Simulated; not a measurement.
# AgLi2K, r2SCANh: a self-consistent calculation at fixed positions

Program: an electronic-structure code (development build), plane waves with its own PAW datasets. The cell is a known structure type with other elements put in, then strained and with its atoms displaced. It was generated, and needn't be a real material.

## Input

Lengths are in Å, energies in eV and positions fractional. Keys for the starting density, mixing and convergence are left out.

```yaml
crystal:
  lattice:
    - [-0.081336, 3.325918, 3.33805]
    - [3.391814, -0.106477, 3.363191]
    - [3.458627, 3.417871, -0.17329]
  atoms:
    - { symbol: Ag, position: [0.74232, 0.752226, 0.728728] }
    - { symbol: Li, position: [0.256454, 0.281394, 0.212586] }
    - { symbol: K, position: [0.957759, 0.987496, 0.044483] }
    - { symbol: Li, position: [0.494185, 0.549648, 0.483563] }
kpoints:
  mp_grid: { grid: [3, 3, 3], shift: [0, 0, 0] }
magnetization:
  spin_polarized: false
scf:
  occupations: { method: fermi_dirac }
hamiltonian:
  pseudopotentials: { kind: paw }
  xc: r2scanh
basis:
  ecutwfc: 500
```

## Result

The hybrid ran on the mesh above. Its free energy and density were then corrected to a 5×5×5 mesh, by adding the change that an r2SCAN run showed between the two meshes.

- Free energy: -9554.8744 eV per cell, -2388.7186 eV per atom (its zero depends on the PAW datasets)
- Valence electrons: 34
- k-points at the start of the run: 14
- Spin: not polarised

Electrons near each atom are the smooth valence density's integral over a sphere (radii in Å: Ag 1.40, Li 1.40, K 1.40). The spheres may overlap, only waves up to 11 Å⁻¹ are summed, and the values aren't ionic charges.

| Atom | Electrons |
|---|---|
| Ag 1 | 18.09 |
| Li 2 | 2.49 |
| K 3 | 7.99 |
| Li 4 | 2.63 |

Long-wave Fourier components of the smooth valence density, as its integral over the cell times exp(-iG·r), in electrons:

| h k l | d, Å | Re | Im |
|---|---|---|---|
| 0 0 1 | 4.102 | 2.33 | 11.1 |
| 0 1 0 | 3.999 | 3.93 | 14.1 |
| 1 0 0 | 3.958 | 3.01 | 14.3 |
| 1 1 1 | 3.835 | 6.45 | -11.7 |
| 0 1 1 | 3.463 | -8.28 | -3.24 |
| 1 1 0 | 3.431 | -8.49 | 1.27 |
| 1 0 1 | 3.421 | -7.92 | -2.65 |
| 0 1 -1 | 2.496 | 17.5 | -1.45 |
| 1 0 -1 | 2.492 | 17.5 | 0.70 |
| 1 -1 0 | 2.441 | 17.7 | 2.22 |
| 1 1 2 | 2.426 | 17.1 | 2.51 |
| 1 2 1 | 2.386 | 17.1 | 1.09 |
| 2 1 1 | 2.355 | 16.8 | 3.16 |
| 1 1 -1 | 2.128 | 1.48 | 10.2 |

This state isn't known to be the ground state.
